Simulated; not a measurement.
# As2Mn2Sb2, PBE: a self-consistent calculation at fixed positions

Program: an electronic-structure code (development build), plane waves with its own PAW datasets. The cell is a known structure type with other elements put in, then strained and with its atoms displaced. It was generated, and needn't be a real material.

## Input

Lengths are in Å, energies in eV and positions fractional. Keys for the starting density, mixing and convergence are left out.

```yaml
crystal:
  lattice:
    - [4.161711, -0.019502, -0.000403]
    - [-0.019502, 4.146142, -0.047441]
    - [-0.000739, -0.086946, 7.562746]
  atoms:
    - { symbol: As, position: [0.020808, 0.468878, 0.182184] }
    - { symbol: As, position: [0.472696, 0.984213, 0.804695] }
    - { symbol: Mn, position: [0.992357, 0.981247, 0.012569], spin: 4.5 }
    - { symbol: Mn, position: [0.578929, 0.494201, 0.99363], spin: 4.5 }
    - { symbol: Sb, position: [0.046723, 0.450445, 0.63721] }
    - { symbol: Sb, position: [0.465887, 0.982996, 0.351913] }
kpoints:
  mp_grid: { grid: [4, 4, 3], shift: [0.5, 0.5, 0.5] }
magnetization:
  spin_polarized: true
scf:
  occupations: { method: fermi_dirac }
hamiltonian:
  pseudopotentials: { kind: paw }
  xc: pbe
basis:
  ecutwfc: 420
```

## Result

- Free energy: -30477.5171 eV per cell, -5079.5862 eV per atom (its zero depends on the PAW datasets)
- Energy extrapolated to zero smearing: -30477.4483 eV per cell
- Valence electrons: 90
- k-points at the start of the run: 24
- Spin: collinear
- Total spin moment of the cell: about -0.1 μB

Electrons near each atom are the smooth valence density's integral over a sphere (radii in Å: As 1.40, Mn 1.40, Sb 1.40). The spheres may overlap, only waves up to 11 Å⁻¹ are summed, and the values aren't ionic charges. The spin moments are the program's own, from other spheres that don't overlap.

| Atom | Electrons | Spin moment, μB |
|---|---|---|
| As 1 | 14.26 | 0.00 |
| As 2 | 14.10 | -0.02 |
| Mn 3 | 14.44 | 3.04 |
| Mn 4 | 14.41 | -3.09 |
| Sb 5 | 12.84 | 0.01 |
| Sb 6 | 12.84 | -0.03 |

Long-wave Fourier components of the smooth valence density, as its integral over the cell times exp(-iG·r), in electrons:

| h k l | d, Å | Re | Im |
|---|---|---|---|
| 0 0 1 | 7.561 | 21.5 | -0.69 |
| 1 0 0 | 4.162 | 1.33 | -2.70 |
| 0 1 0 | 4.145 | 0.56 | -2.34 |
| 0 0 2 | 3.781 | 2.37 | -2.59 |
| 0 1 -1 | 3.671 | -0.94 | -1.99 |
| 1 0 -1 | 3.646 | 1.05 | 14.6 |
| 1 0 1 | 3.645 | 2.65 | 1.46 |
| 0 1 1 | 3.600 | -0.33 | 5.55 |
| 1 -1 0 | 2.951 | -16.0 | 0.53 |
| 1 1 0 | 2.923 | -17.0 | -9.04 |
| 0 1 -2 | 2.826 | 2.70 | -25.3 |
| 1 0 -2 | 2.799 | 4.10 | 39.1 |
| 1 0 2 | 2.798 | 2.40 | -22.9 |
| 1 -1 1 | 2.764 | 19.9 | -6.93 |

This state isn't known to be the ground state.
